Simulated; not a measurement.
# Sm3Ge4Li4, a composed functional: a self-consistent calculation at fixed positions

Program: an electronic-structure code (development build), plane waves with its own PAW datasets. The cell matches entry 4328555 of the Crystallography Open Database, at 1.006 times its volume per atom.

## Input

Lengths are in Å, energies in eV and positions fractional. Keys for the starting density, mixing and convergence are left out.

```yaml
crystal:
  lattice:
    - [-2.18843602, 3.39339369, 7.27218784]
    - [2.18843602, -3.39339369, 7.27218784]
    - [2.18843602, 3.39339369, -7.27218784]
  symmetry: { detect: false, time_reversal: true }
  atoms:
    - { symbol: Sm, position: [0.0, 0.0, 0.0], spin: 5.0 }
    - { symbol: Sm, position: [0.3698, 0.8698, 0.5], spin: 5.0 }
    - { symbol: Sm, position: [0.6302, 0.1302, 0.5], spin: 5.0 }
    - { symbol: Ge, position: [0.686, 0.5, 0.186] }
    - { symbol: Ge, position: [0.314, 0.5, 0.814] }
    - { symbol: Ge, position: [0.21366, 0.21366, 0.0] }
    - { symbol: Ge, position: [0.78634, 0.78634, 0.0] }
    - { symbol: Li, position: [0.6396, 0.3293, 0.3103] }
    - { symbol: Li, position: [0.019, 0.3293, 0.6897] }
    - { symbol: Li, position: [0.3604, 0.6707, 0.6897] }
    - { symbol: Li, position: [0.981, 0.6707, 0.3103] }
kpoints:
  mp_grid: { grid: [3, 4, 5], shift: [0.0, 0.0, 0.5] }
magnetization:
  spin_polarized: true
scf:
  occupations: { method: fermi_dirac }
  lower_state_search: standard
hamiltonian:
  pseudopotentials: { kind: paw }
  xc:
    exchange: { pbe: { weight: 1.0, kappa: 0.854, mu: 0.2254 } }
    correlation: { pbe: 1.0 }
basis:
  ecutwfc: 420
```

## Result

- Free energy: -42776.7730 eV per cell, -3888.7975 eV per atom (its zero depends on the PAW datasets)
- Energy extrapolated to zero smearing: -42776.3912 eV per cell
- Valence electrons: 116
- k-points at the start of the run: 31
- Spin: collinear
- Total spin moment of the cell: about -5.5 μB

Electrons near each atom are the smooth valence density's integral over a sphere (radii in Å: Sm 1.40, Ge 1.40, Li 1.40). The spheres may overlap, only waves up to 11 Å⁻¹ are summed, and the values aren't ionic charges. The spin moments are the program's own, from other spheres that don't overlap.

| Atom | Electrons | Spin moment, μB |
|---|---|---|
| Sm 1 | 13.71 | -5.48 |
| Sm 2 | 13.77 | 5.54 |
| Sm 3 | 13.77 | -5.52 |
| Ge 4 | 13.05 | 0.02 |
| Ge 5 | 13.05 | 0.02 |
| Ge 6 | 12.95 | 0.01 |
| Ge 7 | 12.95 | 0.02 |
| Li 8 | 2.99 | 0.02 |
| Li 9 | 2.98 | 0.01 |
| Li 10 | 2.98 | 0.00 |
| Li 11 | 2.98 | 0.00 |

Long-wave Fourier components of the smooth valence density, as its integral over the cell times exp(-iG·r), in electrons:

| h k l | d, Å | Re | Im |
|---|---|---|---|
| 1 1 -1 | 7.272 | 9.02 | 0.00 |
| 0 1 -1 | 6.150 | -7.27 | 0.00 |
| 1 0 0 | 6.150 | -7.27 | 0.00 |
| 1 0 -1 | 4.191 | 4.78 | 0.00 |
| 0 1 0 | 4.191 | 4.78 | 0.00 |
| 1 2 -2 | 3.945 | 1.51 | 0.00 |
| 2 1 -1 | 3.945 | 1.51 | 0.00 |
| 1 -1 0 | 3.678 | 16.7 | 0.00 |
| 0 0 1 | 3.678 | 16.7 | 0.00 |
| 2 2 -2 | 3.636 | 21.1 | 0.00 |
| 1 -1 1 | 3.393 | 29.6 | 0.00 |
| 1 1 -2 | 3.282 | 1.91 | 0.00 |
| 2 0 -1 | 3.282 | 1.90 | 0.00 |
| 0 2 -1 | 3.282 | 1.90 | 0.00 |

This state isn't known to be the ground state. An open f shell has many self-consistent states, and a run often ends in a higher one.
